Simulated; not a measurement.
# LuK2B2O6, r2SCAN: a self-consistent calculation at fixed positions

Program: an electronic-structure code (development build), plane waves with its own PAW datasets. The cell is a known structure type with other elements put in, then strained and with its atoms displaced. It was generated, and needn't be a real material.

## Input

Lengths are in Å, energies in eV and positions fractional. Keys for the starting density, mixing and convergence are left out.

```yaml
crystal:
  lattice:
    - [2.519654, 4.673122, -0.012114]
    - [-2.694115, 4.773847, 0.005856]
    - [0.038291, -3.152983, 5.988136]
  atoms:
    - { symbol: Lu, position: [0.998827, 0.000837, 0.001148] }
    - { symbol: K, position: [0.213436, 0.208556, 0.628424] }
    - { symbol: K, position: [0.794342, 0.789813, 0.371303] }
    - { symbol: B, position: [0.406569, 0.404424, 0.211766] }
    - { symbol: B, position: [0.600151, 0.590804, 0.791086] }
    - { symbol: O, position: [0.249877, 0.249096, 0.209413] }
    - { symbol: O, position: [0.699881, 0.259582, 0.212005] }
    - { symbol: O, position: [0.260995, 0.705413, 0.214017] }
    - { symbol: O, position: [0.294797, 0.744428, 0.782491] }
    - { symbol: O, position: [0.747995, 0.747385, 0.788152] }
    - { symbol: O, position: [0.741921, 0.294523, 0.787423] }
kpoints:
  mp_grid: { grid: [4, 4, 3], shift: [0.5, 0.5, 0.0] }
magnetization:
  spin_polarized: false
scf:
  occupations: { method: fermi_dirac }
  lower_state_search: "off"
hamiltonian:
  pseudopotentials: { kind: paw }
  xc: r2scan
basis:
  ecutwfc: 500
```

## Result

- Free energy: -21566.1301 eV per cell, -1960.5573 eV per atom (its zero depends on the PAW datasets)
- Energy extrapolated to zero smearing: -21566.0493 eV per cell
- Valence electrons: 85
- k-points at the start of the run: 24
- Spin: not polarised

Electrons near each atom are the smooth valence density's integral over a sphere (radii in Å: Lu 1.40, K 1.40, B 1.15, O 0.95). The spheres may overlap, only waves up to 11 Å⁻¹ are summed, and the values aren't ionic charges.

| Atom | Electrons |
|---|---|
| Lu 1 | 23.39 |
| K 2 | 7.86 |
| K 3 | 7.86 |
| B 4 | 5.17 |
| B 5 | 5.14 |
| O 6 | 5.82 |
| O 7 | 5.95 |
| O 8 | 5.87 |
| O 9 | 5.89 |
| O 10 | 5.82 |
| O 11 | 5.89 |

Long-wave Fourier components of the smooth valence density, as its integral over the cell times exp(-iG·r), in electrons:

| h k l | d, Å | Re | Im |
|---|---|---|---|
| 0 0 1 | 5.986 | 20.8 | -0.13 |
| 1 1 -1 | 4.567 | 18.0 | 0.09 |
| 0 1 0 | 4.495 | 17.3 | -0.13 |
| 1 0 0 | 4.350 | 16.8 | 0.07 |
| 1 1 0 | 4.176 | 20.1 | 0.01 |
| 0 1 -1 | 4.111 | 19.8 | -0.30 |
| 1 0 -1 | 4.027 | 19.7 | 0.50 |
| 1 1 -2 | 3.256 | 11.4 | 0.47 |
| 0 1 1 | 3.234 | 11.4 | -0.47 |
| 1 0 1 | 3.165 | 11.2 | 0.21 |
| 0 0 2 | 2.993 | -9.69 | -0.55 |
| 1 1 1 | 2.856 | 33.9 | -0.30 |
| 0 1 -2 | 2.832 | 34.6 | 0.04 |
| 1 0 -2 | 2.814 | 35.0 | 0.08 |

This state isn't known to be the ground state.
